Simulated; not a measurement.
# BaTiO3, HSE06: a self-consistent calculation at fixed positions

Program: an electronic-structure code (development build), plane waves with its own PAW datasets. The cell matches entry 2100862 of the Crystallography Open Database, at 0.978 times its volume per atom.

## Input

Lengths are in Å, energies in eV and positions fractional. Keys for the starting density, mixing and convergence are left out.

```yaml
crystal:
  lattice:
    - [3.97630578, 0.0, 0.0]
    - [0.0, 3.97630578, 0.0]
    - [0.0, 0.0, 3.97630578]
  atoms:
    - { symbol: Ba, position: [0.5, 0.5, 0.5] }
    - { symbol: Ti, position: [0.0, 0.0, 0.0], spin: 1.0 }
    - { symbol: O, position: [0.5, 0.0, 0.0] }
    - { symbol: O, position: [0.0, 0.5, 0.0] }
    - { symbol: O, position: [0.0, 0.0, 0.5] }
kpoints:
  mp_grid: { grid: [3, 3, 3], shift: [0, 0, 0] }
magnetization:
  spin_polarized: true
scf:
  occupations: { method: methfessel_paxton, width: 0.0173 }
hamiltonian:
  pseudopotentials: { kind: paw }
  xc: hse06
basis:
  ecutwfc: 420
```

## Result

The hybrid ran on the mesh above. Its free energy and density were then corrected to a 5×5×5 mesh, by adding the change that a PBE run showed between the two meshes.

- Free energy: -10163.4725 eV per cell, -2032.6945 eV per atom (its zero depends on the PAW datasets)
- Valence electrons: 40
- k-points at the start of the run: 4
- Spin: collinear, with every site's spin moment under 0.01 μB

Electrons near each atom are the smooth valence density's integral over a sphere (radii in Å: Ba 1.40, Ti 1.40, O 0.95). The spheres may overlap, only waves up to 11 Å⁻¹ are summed, and the values aren't ionic charges.

| Atom | Electrons |
|---|---|
| Ba 1 | 7.44 |
| Ti 2 | 11.69 |
| O 3 | 5.76 |
| O 4 | 5.76 |
| O 5 | 5.76 |

Long-wave Fourier components of the smooth valence density, as its integral over the cell times exp(-iG·r), in electrons:

| h k l | d, Å | Re | Im |
|---|---|---|---|
| 0 0 1 | 3.976 | 8.47 | 0.00 |
| 0 1 0 | 3.976 | 8.47 | 0.00 |
| 1 0 0 | 3.976 | 8.47 | 0.00 |
| 0 1 1 | 2.812 | 5.37 | 0.00 |
| 0 1 -1 | 2.812 | 5.37 | 0.00 |
| 1 0 1 | 2.812 | 5.37 | 0.00 |
| 1 0 -1 | 2.812 | 5.37 | 0.00 |
| 1 1 0 | 2.812 | 5.37 | 0.00 |
| 1 -1 0 | 2.812 | 5.37 | 0.00 |
| 1 1 1 | 2.296 | -7.09 | 0.00 |
| 1 1 -1 | 2.296 | -7.09 | 0.00 |
| 1 -1 1 | 2.296 | -7.09 | 0.00 |
| 1 -1 -1 | 2.296 | -7.09 | 0.00 |
| 0 0 2 | 1.988 | 14.7 | 0.00 |

This state isn't known to be the ground state. A hybrid can settle in a wrong state on a partly filled d or f shell, so these values are doubtful.
